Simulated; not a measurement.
# MnO3Y, PBE +U: a self-consistent calculation at fixed positions

Program: an electronic-structure code (development build), plane waves with its own PAW datasets. The cell is a known structure type with other elements put in, at an estimated volume. It was generated, and needn't be a real material.

## Input

Lengths are in Å, energies in eV and positions fractional. Keys for the starting density, mixing and convergence are left out.

```yaml
crystal:
  lattice:
    - [3.93112751, 0.0, 0.0]
    - [0.0, 3.93112751, 0.0]
    - [0.0, 0.0, 3.93112751]
  atoms:
    - { symbol: Mn, position: [0.0, 0.0, 0.0], spin: -0.23 }
    - { symbol: O, position: [0.5, 0.0, 0.0], spin: 0.6 }
    - { symbol: O, position: [0.0, 0.5, 0.0], spin: 0.6 }
    - { symbol: O, position: [0.0, 0.0, 0.5], spin: 0.6 }
    - { symbol: "Y", position: [0.5, 0.5, 0.5], spin: 0.6 }
kpoints:
  mp_grid: { grid: [5, 5, 5], shift: [0.5, 0.5, 0.5] }
magnetization:
  spin_polarized: true
scf:
  occupations: { method: gaussian, width: 0.0274 }
hamiltonian:
  pseudopotentials: { kind: paw }
  xc: pbe
  hubbard:
    projectors: all-electron-ortho-atomic
    sites: [{ species: Mn, l: d, u_eff: 6.3 }]
basis:
  ecutwfc: 420
```

## Result

- Free energy: -9451.3013 eV per cell, -1890.2603 eV per atom (its zero depends on the PAW datasets)
- Valence electrons: 44
- Spin: collinear
- Total spin moment of the cell: about -4.0 μB

Electrons near each atom are the smooth valence density's integral over a sphere (radii in Å: Mn 1.40, O 0.95, Y 1.40). The spheres may overlap, only waves up to 11 Å⁻¹ are summed, and the values aren't ionic charges. The spin moments are the program's own, from other spheres that don't overlap.

| Atom | Electrons | Spin moment, μB |
|---|---|---|
| Mn 1 | 15.27 | -3.61 |
| O 2 | 5.68 | 0.07 |
| O 3 | 5.68 | 0.07 |
| O 4 | 5.68 | 0.07 |
| Y 5 | 8.52 | -0.02 |

Eigenvalues of the Hubbard occupation matrices (spin up; spin down):

- Mn 1 3d: 0.05 0.05 0.05 0.16 0.16; 0.80 0.80 1.00 1.00 1.00

Long-wave Fourier components of the smooth valence density, as the integral over the cell of the density times exp(-iG·r), in electrons:

| h k l | d, Å | Re | Im |
|---|---|---|---|
| 0 0 1 | 3.931 | 10.2 | 0.00 |
| 0 1 0 | 3.931 | 10.2 | 0.00 |
| 1 0 0 | 3.931 | 10.2 | 0.00 |
| 0 1 1 | 2.780 | 10.2 | 0.00 |
| 0 1 -1 | 2.780 | 10.2 | 0.00 |
| 1 0 1 | 2.780 | 10.2 | 0.00 |
| 1 0 -1 | 2.780 | 10.2 | 0.00 |
| 1 1 0 | 2.780 | 10.2 | 0.00 |
| 1 -1 0 | 2.780 | 10.2 | 0.00 |
| 1 1 1 | 2.270 | -5.78 | 0.00 |
| 1 1 -1 | 2.270 | -5.78 | 0.00 |
| 1 -1 1 | 2.270 | -5.78 | 0.00 |
| 1 -1 -1 | 2.270 | -5.78 | 0.00 |
| 0 0 2 | 1.966 | 18.9 | 0.00 |

This state isn't known to be the ground state.
